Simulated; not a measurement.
# Ga2H2Sr, r2SCAN: a self-consistent calculation at fixed positions

Program: an electronic-structure code (development build), plane waves with its own PAW datasets. The cell is strained, with displaced atoms. It was generated, and needn't be a real material.

## Input

Lengths are in Å, energies in eV and positions fractional. Keys for the starting density, mixing and convergence are left out.

```yaml
crystal:
  lattice:
    - [2.206081, 3.849568, 0.032877]
    - [-2.217773, 3.856318, 0.035968]
    - [-0.003306, 0.042515, 4.650364]
  atoms:
    - { symbol: Ga, position: [0.335264, 0.303122, 0.459426] }
    - { symbol: Ga, position: [0.657275, 0.699197, 0.57448] }
    - { symbol: H, position: [0.267485, 0.359058, 0.071468] }
    - { symbol: H, position: [0.68413, 0.642897, 0.863356] }
    - { symbol: Sr, position: [0.97364, 0.038128, 0.991064] }
kpoints:
  mp_grid: { grid: [5, 5, 4], shift: [0.5, 0.5, 0.0] }
magnetization:
  spin_polarized: false
scf:
  occupations: { method: cold, width: 0.1369 }
  lower_state_search: "off"
hamiltonian:
  pseudopotentials: { kind: paw }
  xc: r2scan
basis:
  ecutwfc: 500
```

## Result

- Free energy: -11169.0430 eV per cell, -2233.8086 eV per atom (its zero depends on the PAW datasets)
- Energy extrapolated to zero smearing: -11169.0434 eV per cell
- Valence electrons: 38
- k-points at the start of the run: 51
- Spin: not polarised

Electrons near each atom are the smooth valence density's integral over a sphere (radii in Å: Ga 1.40, H 0.66, Sr 1.40). The spheres may overlap, only waves up to 11 Å⁻¹ are summed, and the values aren't ionic charges.

| Atom | Electrons |
|---|---|
| Ga 1 | 12.13 |
| Ga 2 | 12.53 |
| H 3 | 0.66 |
| H 4 | 0.83 |
| Sr 5 | 8.05 |

Long-wave Fourier components of the smooth valence density, as the integral over the cell of the density times exp(-iG·r), in electrons:

| h k l | d, Å | Re | Im |
|---|---|---|---|
| 0 0 1 | 4.650 | -12.4 | 2.85 |
| 1 1 0 | 3.853 | -8.06 | -0.82 |
| 0 1 0 | 3.841 | -1.94 | -1.35 |
| 1 0 0 | 3.831 | -5.48 | 0.66 |
| 1 1 1 | 2.993 | 20.3 | -1.49 |
| 0 1 1 | 2.977 | 2.50 | -1.06 |
| 1 0 1 | 2.968 | 6.92 | 0.29 |
| 0 1 -1 | 2.947 | 15.6 | -0.19 |
| 1 0 -1 | 2.946 | 19.2 | 2.30 |
| 1 1 -1 | 2.941 | 8.77 | 0.21 |
| 0 0 2 | 2.325 | 14.9 | -1.99 |
| 1 2 0 | 2.224 | 17.8 | -0.61 |
| 2 1 0 | 2.218 | 18.7 | 1.15 |
| 1 -1 0 | 2.212 | 18.1 | 1.73 |

This state isn't known to be the ground state.
